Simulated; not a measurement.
# F6CsBrC, a composed functional: a self-consistent calculation at fixed positions

Program: an electronic-structure code (development build), plane waves with its own PAW datasets. The cell is a crystal's, with a point defect. It was generated, and needn't be a real material.

## Input

Lengths are in Å, energies in eV and positions fractional. Keys for the starting density, mixing and convergence are left out.

```yaml
crystal:
  lattice:
    - [5.192671, -0.011492, -0.023604]
    - [-0.599332, 5.162702, -0.011503]
    - [-0.609716, -0.671744, 5.220759]
  atoms:
    - { symbol: F, position: [0.06122, 0.786065, 0.709392] }
    - { symbol: F, position: [0.696615, 0.095654, 0.82427] }
    - { symbol: F, position: [0.821603, 0.694594, 0.101042] }
    - { symbol: F, position: [0.936105, 0.196163, 0.284212] }
    - { symbol: F, position: [0.291889, 0.92169, 0.214593] }
    - { symbol: F, position: [0.178785, 0.311823, 0.927658] }
    - { symbol: Cs, position: [0.491612, 0.514384, 0.488077] }
    - { symbol: Br, position: [0.999863, 0.989804, 0.995339] }
    - { symbol: C, position: [0.343184, 0.983973, 0.835232] }
kpoints:
  mp_grid: { grid: [4, 4, 4], shift: [0.5, 0.0, 0.0] }
magnetization:
  spin_polarized: false
scf:
  occupations: { method: methfessel_paxton, width: 0.0388 }
  lower_state_search: "off"
hamiltonian:
  pseudopotentials: { kind: paw }
  xc: { exchange: slater, correlation: lyp }
basis:
  ecutwfc: 420
```

## Result

- Free energy: -13028.6827 eV per cell, -1447.6314 eV per atom (its zero depends on the PAW datasets)
- Energy extrapolated to zero smearing: -13028.6827 eV per cell
- Valence electrons: 62
- k-points at the start of the run: 32
- Spin: not polarised

Electrons near each atom are the smooth valence density's integral over a sphere (radii in Å: F 0.96, Cs 1.40, Br 1.40, C 1.06). The spheres may overlap, only waves up to 11 Å⁻¹ are summed, and the values aren't ionic charges.

| Atom | Electrons |
|---|---|
| F 1 | 6.71 |
| F 2 | 6.67 |
| F 3 | 6.64 |
| F 4 | 6.65 |
| F 5 | 6.65 |
| F 6 | 6.64 |
| Cs 7 | 6.65 |
| Br 8 | 7.67 |
| C 9 | 3.27 |

Long-wave Fourier components of the smooth valence density, as its integral over the cell times exp(-iG·r), in electrons:

| h k l | d, Å | Re | Im |
|---|---|---|---|
| 0 0 1 | 5.216 | 12.7 | 0.69 |
| 0 1 0 | 5.117 | 11.8 | 0.80 |
| 1 0 0 | 5.110 | 10.7 | -2.94 |
| 1 0 -1 | 3.924 | 6.86 | 1.51 |
| 0 1 -1 | 3.918 | 8.11 | -3.19 |
| 1 -1 0 | 3.883 | 4.24 | -2.19 |
| 0 1 1 | 3.435 | 7.22 | -0.25 |
| 1 0 1 | 3.427 | 7.85 | -1.53 |
| 1 1 0 | 3.397 | 4.03 | -1.55 |
| 1 -1 -1 | 3.119 | 1.59 | 2.48 |
| 1 -1 1 | 3.110 | 3.76 | -3.05 |
| 1 1 -1 | 3.108 | 4.97 | 1.06 |
| 1 1 1 | 2.642 | -24.6 | -0.20 |
| 0 0 2 | 2.608 | -8.58 | 2.65 |

This state isn't known to be the ground state.
